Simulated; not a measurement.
# S8Yb4Cd2, PBE: a self-consistent calculation at fixed positions

Program: an electronic-structure code (development build), plane waves with its own PAW datasets. The cell is disordered. It was generated, and needn't be a real material.

## Input

Lengths are in Å, energies in eV and positions fractional. Keys for the starting density, mixing and convergence are left out.

```yaml
crystal:
  lattice:
    - [5.939566, 2.378139, -0.097877]
    - [-0.420821, 7.169845, 0.202174]
    - [0.111816, 1.180401, 8.144406]
  atoms:
    - { symbol: S, position: [0.232472, 0.97522, 0.196981] }
    - { symbol: S, position: [0.133382, 0.001392, 0.760975] }
    - { symbol: S, position: [0.513811, 0.089475, 0.024443] }
    - { symbol: S, position: [0.709559, 0.277627, 0.180303] }
    - { symbol: S, position: [0.593961, 0.970907, 0.325761] }
    - { symbol: S, position: [0.648022, 0.153824, 0.544099] }
    - { symbol: S, position: [0.79109, 0.900139, 0.79368] }
    - { symbol: S, position: [0.803843, 0.227623, 0.886334] }
    - { symbol: Yb, position: [0.051915, 0.271576, 0.427063] }
    - { symbol: Yb, position: [0.4911, 0.68428, 0.973918] }
    - { symbol: Yb, position: [0.967004, 0.713448, 0.13918] }
    - { symbol: Yb, position: [0.292085, 0.409963, 0.742201] }
    - { symbol: Cd, position: [0.009099, 0.821079, 0.504392] }
    - { symbol: Cd, position: [0.464803, 0.610797, 0.382879] }
kpoints:
  mp_grid: { grid: [3, 3, 3], shift: [0.0, 0.5, 0.5] }
magnetization:
  spin_polarized: false
scf:
  occupations: { method: fermi_dirac }
  lower_state_search: "off"
hamiltonian:
  pseudopotentials: { kind: paw }
  xc: pbe
basis:
  ecutwfc: 420
```

## Result

- Free energy: -78906.6174 eV per cell, -5636.1870 eV per atom (its zero depends on the PAW datasets)
- Energy extrapolated to zero smearing: -78906.3701 eV per cell
- Valence electrons: 184
- k-points at the start of the run: 14
- Spin: not polarised

Electrons near each atom are the smooth valence density's integral over a sphere (radii in Å: S 1.32, Yb 1.40, Cd 1.40). The spheres may overlap, only waves up to 11 Å⁻¹ are summed, and the values aren't ionic charges.

| Atom | Electrons |
|---|---|
| S 1 | 5.24 |
| S 2 | 5.17 |
| S 3 | 5.21 |
| S 4 | 5.13 |
| S 5 | 5.17 |
| S 6 | 5.17 |
| S 7 | 5.22 |
| S 8 | 5.12 |
| Yb 9 | 21.92 |
| Yb 10 | 21.96 |
| Yb 11 | 21.95 |
| Yb 12 | 21.93 |
| Cd 13 | 18.69 |
| Cd 14 | 18.63 |

Long-wave Fourier components of the smooth valence density, as its integral over the cell times exp(-iG·r), in electrons:

| h k l | d, Å | Re | Im |
|---|---|---|---|
| 0 0 1 | 8.110 | -9.78 | -13.1 |
| 0 1 0 | 6.726 | -14.7 | 23.8 |
| 1 0 0 | 6.071 | 8.13 | -16.5 |
| 0 1 1 | 5.648 | 16.8 | 19.7 |
| 1 1 0 | 5.428 | 14.6 | 13.6 |
| 1 0 -1 | 4.867 | -42.5 | 24.3 |
| 1 0 1 | 4.853 | -12.5 | 0.27 |
| 0 1 -1 | 4.807 | -22.4 | 26.0 |
| 1 1 1 | 4.805 | -23.8 | -3.44 |
| 1 1 -1 | 4.265 | 12.9 | -2.22 |
| 0 0 2 | 4.055 | 17.4 | 16.3 |
| 1 -1 0 | 3.936 | 27.9 | 24.3 |
| 0 1 2 | 3.753 | 21.3 | 12.0 |
| 1 -1 -1 | 3.685 | 4.25 | -23.9 |

This state isn't known to be the ground state.
